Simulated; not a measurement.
# La2C4Sn, HSE06: a self-consistent calculation at fixed positions

Program: an electronic-structure code (development build), plane waves with its own PAW datasets. The cell is a crystal's, with a point defect. It was generated, and needn't be a real material.

## Input

Lengths are in Å, energies in eV and positions fractional. Keys for the starting density, mixing and convergence are left out.

```yaml
crystal:
  lattice:
    - [-2.275611, 2.333468, 3.762472]
    - [4.417671, 0.024778, -0.094776]
    - [2.325168, 6.586687, -3.485156]
  atoms:
    - { symbol: La, position: [0.996709, 0.997901, 0.003573] }
    - { symbol: La, position: [0.495736, 0.996844, 0.500928] }
    - { symbol: C, position: [0.103932, 0.397733, 0.300255] }
    - { symbol: C, position: [0.616616, 0.400967, 0.796183] }
    - { symbol: C, position: [0.396482, 0.607578, 0.20164] }
    - { symbol: C, position: [0.905843, 0.600361, 0.705794] }
    - { symbol: Sn, position: [0.354188, 0.706583, 0.875788] }
kpoints:
  mp_grid: { grid: [3, 3, 1], shift: [0, 0, 0] }
magnetization:
  spin_polarized: false
scf:
  occupations: { method: gaussian, width: 0.2125 }
hamiltonian:
  pseudopotentials: { kind: paw }
  xc: hse06
basis:
  ecutwfc: 420
```

## Result

The hybrid ran on the mesh above. Its free energy and density were then corrected to a 4×5×3 mesh, by adding the change that a PBE run showed between the two meshes.

- Free energy: -19535.6175 eV per cell, -2790.8025 eV per atom (its zero depends on the PAW datasets)
- Valence electrons: 52
- k-points at the start of the run: 5
- Spin: not polarised

Electrons near each atom are the smooth valence density's integral over a sphere (radii in Å: La 1.40, C 1.06, Sn 1.40). The spheres may overlap, only waves up to 11 Å⁻¹ are summed, and the values aren't ionic charges.

| Atom | Electrons |
|---|---|
| La 1 | 8.29 |
| La 2 | 8.08 |
| C 3 | 3.78 |
| C 4 | 3.90 |
| C 5 | 3.82 |
| C 6 | 3.90 |
| Sn 7 | 12.68 |

Long-wave Fourier components of the smooth valence density, as its integral over the cell times exp(-iG·r), in electrons:

| h k l | d, Å | Re | Im |
|---|---|---|---|
| 0 0 1 | 7.391 | 8.98 | 8.80 |
| 1 0 0 | 4.377 | -6.00 | -8.37 |
| 1 0 1 | 3.910 | 3.17 | -9.32 |
| 1 -1 0 | 3.864 | -6.37 | 8.05 |
| 1 -1 -1 | 3.849 | 2.84 | 10.2 |
| 0 1 1 | 3.825 | -8.47 | 4.70 |
| 0 1 0 | 3.703 | -0.85 | 9.47 |
| 0 0 2 | 3.696 | 1.46 | 9.36 |
| 1 0 -1 | 3.638 | 4.63 | -0.99 |
| 0 1 2 | 3.156 | 10.2 | -2.62 |
| 1 -1 1 | 3.115 | 9.87 | 0.87 |
| 1 -1 -2 | 3.092 | 7.05 | 5.28 |
| 0 1 -1 | 2.960 | 3.93 | 7.23 |
| 1 0 2 | 2.946 | 6.25 | -5.09 |

This state isn't known to be the ground state.
